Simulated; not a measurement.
# F6TlCs3, PBE: a self-consistent calculation at fixed positions

Program: an electronic-structure code (development build), plane waves with its own PAW datasets. The cell is strained, with displaced atoms. It was generated, and needn't be a real material.

## Input

Lengths are in Å, energies in eV and positions fractional. Keys for the starting density, mixing and convergence are left out.

```yaml
crystal:
  lattice:
    - [-0.090219, 6.570555, -0.157079]
    - [6.444537, -0.090219, 0.017205]
    - [3.164946, 3.351673, -4.978102]
  atoms:
    - { symbol: F, position: [0.010284, 0.284603, 0.025971] }
    - { symbol: F, position: [0.27228, 0.972276, 0.001556] }
    - { symbol: F, position: [0.05942, 0.702066, 0.966971] }
    - { symbol: F, position: [0.723164, 0.997385, 0.012391] }
    - { symbol: Tl, position: [0.022734, 0.052991, 0.923] }
    - { symbol: F, position: [0.212504, 0.228087, 0.604802] }
    - { symbol: F, position: [0.808371, 0.802198, 0.388112] }
    - { symbol: Cs, position: [0.478251, 0.52318, 0.026488] }
    - { symbol: Cs, position: [0.757591, 0.21357, 0.511191] }
    - { symbol: Cs, position: [0.215863, 0.75566, 0.514413] }
kpoints:
  mp_grid: { grid: [4, 4, 4], shift: [0.0, 0.5, 0.0] }
magnetization:
  spin_polarized: false
scf:
  occupations: { method: methfessel_paxton, width: 0.0614 }
  lower_state_search: "off"
hamiltonian:
  pseudopotentials: { kind: paw }
  xc: pbe
basis:
  ecutwfc: 420
```

## Result

- Free energy: -33302.3146 eV per cell, -3330.2315 eV per atom (its zero depends on the PAW datasets)
- Energy extrapolated to zero smearing: -33302.3146 eV per cell
- Valence electrons: 82
- k-points at the start of the run: 32
- Spin: not polarised

Electrons near each atom are the smooth valence density's integral over a sphere (radii in Å: F 0.96, Tl 1.40, Cs 1.40). The spheres may overlap, only waves up to 11 Å⁻¹ are summed, and the values aren't ionic charges.

| Atom | Electrons |
|---|---|
| F 1 | 6.82 |
| F 2 | 6.77 |
| F 3 | 6.73 |
| F 4 | 6.95 |
| Tl 5 | 13.99 |
| F 6 | 7.16 |
| F 7 | 6.67 |
| Cs 8 | 6.69 |
| Cs 9 | 6.72 |
| Cs 10 | 6.73 |

Long-wave Fourier components of the smooth valence density, as its integral over the cell times exp(-iG·r), in electrons:

| h k l | d, Å | Re | Im |
|---|---|---|---|
| 1 0 1 | 5.576 | 18.5 | 0.58 |
| 0 1 0 | 5.395 | 18.0 | -1.20 |
| 0 1 1 | 5.375 | 15.7 | 3.15 |
| 1 0 0 | 5.341 | 20.4 | -5.22 |
| 0 0 1 | 4.904 | 18.7 | 3.88 |
| 1 -1 0 | 4.662 | 8.77 | 5.33 |
| 1 1 1 | 4.536 | 12.3 | -3.15 |
| 1 -1 1 | 3.442 | 2.60 | 4.90 |
| 1 1 2 | 3.379 | 4.28 | 4.08 |
| 1 -1 -1 | 3.320 | -0.58 | 1.73 |
| 1 1 0 | 3.282 | 5.21 | -0.43 |
| 2 0 1 | 3.282 | 28.8 | -3.28 |
| 0 2 1 | 3.221 | 30.6 | -3.24 |
| 1 0 2 | 2.982 | 2.52 | 4.04 |

This state isn't known to be the ground state.
